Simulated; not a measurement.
# Tl4Se8Al4, PBE: a self-consistent calculation at fixed positions

Program: an electronic-structure code (development build), plane waves with its own PAW datasets. The cell is strained, with displaced atoms. It was generated, and needn't be a real material.

## Input

Lengths are in Å, energies in eV and positions fractional. Keys for the starting density, mixing and convergence are left out.

```yaml
crystal:
  lattice:
    - [-7.999888, -0.05891, 6.226409]
    - [3.961845, -4.111676, 3.102093]
    - [3.997983, 4.125041, 3.072818]
  atoms:
    - { symbol: Tl, position: [0.130042, 0.14251, 0.111444] }
    - { symbol: Tl, position: [0.618998, 0.627137, 0.614351] }
    - { symbol: Tl, position: [0.365605, 0.357879, 0.380247] }
    - { symbol: Tl, position: [0.869598, 0.876074, 0.876234] }
    - { symbol: Se, position: [0.420238, 0.927262, 0.254411] }
    - { symbol: Se, position: [0.904357, 0.419062, 0.727931] }
    - { symbol: Se, position: [0.338197, 0.526188, 0.846797] }
    - { symbol: Se, position: [0.825222, 0.990303, 0.331926] }
    - { symbol: Se, position: [0.087991, 0.585855, 0.247372] }
    - { symbol: Se, position: [0.573223, 0.073277, 0.742862] }
    - { symbol: Se, position: [0.171583, 0.999665, 0.651981] }
    - { symbol: Se, position: [0.651623, 0.517857, 0.165406] }
    - { symbol: Al, position: [0.121692, 0.628629, 0.625931] }
    - { symbol: Al, position: [0.64268, 0.132126, 0.138186] }
    - { symbol: Al, position: [0.386083, 0.899138, 0.872067] }
    - { symbol: Al, position: [0.878281, 0.409371, 0.361654] }
kpoints:
  mp_grid: { grid: [2, 3, 3], shift: [0.5, 0.5, 0.5] }
magnetization:
  spin_polarized: false
scf:
  occupations: { method: fermi_dirac }
  lower_state_search: "off"
hamiltonian:
  pseudopotentials: { kind: paw }
  xc: pbe
basis:
  ecutwfc: 420
```

## Result

- Free energy: -91689.8567 eV per cell, -5730.6160 eV per atom (its zero depends on the PAW datasets)
- Energy extrapolated to zero smearing: -91689.8546 eV per cell
- Valence electrons: 192
- k-points at the start of the run: 9
- Spin: not polarised

Electrons near each atom are the smooth valence density's integral over a sphere (radii in Å: Tl 1.40, Se 1.40, Al 1.40). The spheres may overlap, only waves up to 11 Å⁻¹ are summed, and the values aren't ionic charges.

| Atom | Electrons |
|---|---|
| Tl 1 | 11.18 |
| Tl 2 | 11.19 |
| Tl 3 | 11.21 |
| Tl 4 | 11.16 |
| Se 5 | 15.02 |
| Se 6 | 15.08 |
| Se 7 | 15.08 |
| Se 8 | 15.07 |
| Se 9 | 15.07 |
| Se 10 | 15.12 |
| Se 11 | 15.09 |
| Se 12 | 14.99 |
| Al 13 | 2.13 |
| Al 14 | 2.17 |
| Al 15 | 2.34 |
| Al 16 | 2.13 |

Long-wave Fourier components of the smooth valence density, as its integral over the cell times exp(-iG·r), in electrons:

| h k l | d, Å | Re | Im |
|---|---|---|---|
| 1 0 0 | 9.823 | -4.47 | -0.85 |
| 0 1 0 | 6.296 | 1.23 | 3.82 |
| 0 0 1 | 6.294 | -2.80 | -1.34 |
| 1 0 -1 | 5.757 | 6.32 | -1.23 |
| 1 -1 0 | 5.706 | 7.06 | 1.35 |
| 1 1 0 | 4.971 | -4.46 | -1.59 |
| 1 0 1 | 4.937 | -1.97 | -1.22 |
| 2 0 0 | 4.911 | -1.16 | 0.18 |
| 0 1 1 | 4.881 | -2.90 | 2.55 |
| 1 -1 -1 | 4.878 | 1.71 | 8.21 |
| 2 0 -1 | 4.232 | 5.08 | -1.11 |
| 2 -1 0 | 4.191 | -2.56 | 1.78 |
| 0 1 -1 | 4.118 | -11.0 | 1.16 |
| 1 1 1 | 3.995 | 6.88 | 5.60 |

This state isn't known to be the ground state.
